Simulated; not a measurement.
# BaB2O5Tl, PBE: a self-consistent calculation at fixed positions

Program: an electronic-structure code (development build), plane waves with its own PAW datasets. The cell is a known structure type with other elements put in, at an estimated volume. It was generated, and needn't be a real material.

## Input

Lengths are in Å, energies in eV and positions fractional. Keys for the starting density, mixing and convergence are left out.

```yaml
crystal:
  lattice:
    - [3.447055, 4.87159, 0.0]
    - [3.447055, -4.87159, 0.0]
    - [0.451524, 0.0, -4.197296]
  atoms:
    - { symbol: Ba, position: [0.0, 0.0, 0.0] }
    - { symbol: B, position: [0.4879, 0.8705, 0.6] }
    - { symbol: B, position: [0.1295, 0.5121, 0.4] }
    - { symbol: O, position: [0.238, 0.762, 0.5] }
    - { symbol: O, position: [0.5411, 0.0853, 0.757] }
    - { symbol: O, position: [0.9147, 0.4589, 0.243] }
    - { symbol: O, position: [0.6666, 0.7608, 0.535] }
    - { symbol: O, position: [0.2392, 0.3334, 0.465] }
    - { symbol: Tl, position: [0.5898, 0.4102, 0.5] }
kpoints:
  mp_grid: { grid: [3, 3, 4], shift: [0.0, 0.0, 0.0] }
magnetization:
  spin_polarized: false
scf:
  occupations: { method: fermi_dirac }
  lower_state_search: "off"
hamiltonian:
  pseudopotentials: { kind: paw }
  xc: pbe
basis:
  ecutwfc: 420
```

## Result

- Free energy: -20546.7255 eV per cell, -2282.9695 eV per atom (its zero depends on the PAW datasets)
- Energy extrapolated to zero smearing: -20546.6962 eV per cell
- Valence electrons: 59
- k-points at the start of the run: 14
- Spin: not polarised

Electrons near each atom are the smooth valence density's integral over a sphere (radii in Å: Ba 1.40, B 1.15, O 0.95, Tl 1.40). The spheres may overlap, only waves up to 11 Å⁻¹ are summed, and the values aren't ionic charges.

| Atom | Electrons |
|---|---|
| Ba 1 | 7.28 |
| B 2 | 4.35 |
| B 3 | 4.35 |
| O 4 | 5.82 |
| O 5 | 5.80 |
| O 6 | 5.80 |
| O 7 | 5.84 |
| O 8 | 5.84 |
| Tl 9 | 11.77 |

Long-wave Fourier components of the smooth valence density, as its integral over the cell times exp(-iG·r), in electrons:

| h k l | d, Å | Re | Im |
|---|---|---|---|
| 0 1 0 | 5.606 | -5.21 | -1.89 |
| 1 0 0 | 5.606 | -5.21 | 1.89 |
| 1 -1 0 | 4.872 | 0.65 | -3.97 |
| 0 0 1 | 4.197 | -21.5 | 0.00 |
| 0 1 1 | 3.510 | 11.9 | 8.71 |
| 1 0 1 | 3.510 | 11.9 | -8.71 |
| 1 1 0 | 3.427 | -0.47 | 0.00 |
| 0 1 -1 | 3.227 | 13.3 | -12.8 |
| 1 0 -1 | 3.227 | 13.3 | 12.8 |
| 1 -1 1 | 3.180 | -1.30 | 0.72 |
| 1 -1 -1 | 3.180 | -1.30 | 0.72 |
| 1 -2 0 | 2.935 | 4.03 | 6.68 |
| 2 -1 0 | 2.935 | 4.03 | 6.68 |
| 1 1 1 | 2.806 | -3.88 | 0.00 |

This state isn't known to be the ground state.
